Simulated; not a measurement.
# Cs2VKF6, PBE +U: a self-consistent calculation at fixed positions

Program: an electronic-structure code (development build), plane waves with its own PAW datasets. The cell is a known structure type with other elements put in, at an estimated volume. It was generated, and needn't be a real material.

## Input

Lengths are in Å, energies in eV and positions fractional. Keys for the starting density, mixing and convergence are left out.

```yaml
crystal:
  lattice:
    - [0.0, 4.557635, 4.557635]
    - [4.557635, 0.0, 4.557635]
    - [4.557635, 4.557635, 0.0]
  atoms:
    - { symbol: Cs, position: [0.25, 0.25, 0.25] }
    - { symbol: Cs, position: [0.75, 0.75, 0.75] }
    - { symbol: V, position: [0.0, 0.0, 0.0], spin: 2.0 }
    - { symbol: K, position: [0.5, 0.5, 0.5] }
    - { symbol: F, position: [0.784, 0.216, 0.216] }
    - { symbol: F, position: [0.216, 0.784, 0.216] }
    - { symbol: F, position: [0.216, 0.784, 0.784] }
    - { symbol: F, position: [0.784, 0.216, 0.784] }
    - { symbol: F, position: [0.216, 0.216, 0.784] }
    - { symbol: F, position: [0.784, 0.784, 0.216] }
kpoints:
  mp_grid: { grid: [4, 4, 4], shift: [0.0, 0.0, 0.0] }
magnetization:
  spin_polarized: true
scf:
  occupations: { method: fermi_dirac }
hamiltonian:
  pseudopotentials: { kind: paw }
  xc: pbe
  hubbard:
    sites: [{ species: V, l: d, u_eff: 2.92 }]
    projectors: all-electron-ortho-atomic
basis:
  ecutwfc: 420
```

## Result

- Free energy: -20652.8080 eV per cell, -2065.2808 eV per atom (its zero depends on the PAW datasets)
- Energy extrapolated to zero smearing: -20652.8080 eV per cell
- Valence electrons: 82
- k-points at the start of the run: 36 (the crystal's symmetry wasn't imposed)
- Spin: collinear
- Total spin moment of the cell: about 2.0 μB

Electrons near each atom are the smooth valence density's integral over a sphere (radii in Å: Cs 1.40, V 1.40, K 1.40, F 0.96). The spheres may overlap, only waves up to 11 Å⁻¹ are summed, and the values aren't ionic charges. The spin moments are the program's own, from other spheres that don't overlap.

| Atom | Electrons | Spin moment, μB |
|---|---|---|
| Cs 1 | 6.70 | 0.00 |
| Cs 2 | 6.70 | 0.00 |
| V 3 | 12.69 | 1.54 |
| K 4 | 7.89 | 0.00 |
| F 5 | 6.72 | 0.01 |
| F 6 | 6.72 | 0.01 |
| F 7 | 6.72 | 0.01 |
| F 8 | 6.72 | 0.01 |
| F 9 | 6.72 | 0.01 |
| F 10 | 6.72 | 0.01 |

Eigenvalues of the Hubbard occupation matrices (spin up; spin down):

- V 3 3d: 0.11 0.21 0.21 0.99 0.99; 0.07 0.07 0.09 0.18 0.18

Long-wave Fourier components of the smooth valence density, as its integral over the cell times exp(-iG·r), in electrons:

| h k l | d, Å | Re | Im |
|---|---|---|---|
| 0 0 1 | 5.263 | 12.0 | 0.00 |
| 0 1 0 | 5.263 | 12.0 | 0.00 |
| 1 0 0 | 5.263 | 12.0 | 0.00 |
| 1 1 1 | 5.263 | 12.0 | 0.00 |
| 0 1 1 | 4.558 | 20.1 | 0.00 |
| 1 0 1 | 4.558 | 20.1 | 0.00 |
| 1 1 0 | 4.558 | 20.1 | 0.00 |
| 1 2 1 | 3.223 | 11.3 | 0.00 |
| 2 1 1 | 3.223 | 11.4 | 0.00 |
| 0 1 -1 | 3.223 | 11.3 | 0.00 |
| 1 0 -1 | 3.223 | 11.4 | 0.00 |
| 1 1 2 | 3.223 | 11.3 | 0.00 |
| 1 -1 0 | 3.223 | 11.4 | 0.00 |
| 0 1 2 | 2.748 | 1.18 | 0.00 |

This state isn't known to be the ground state.
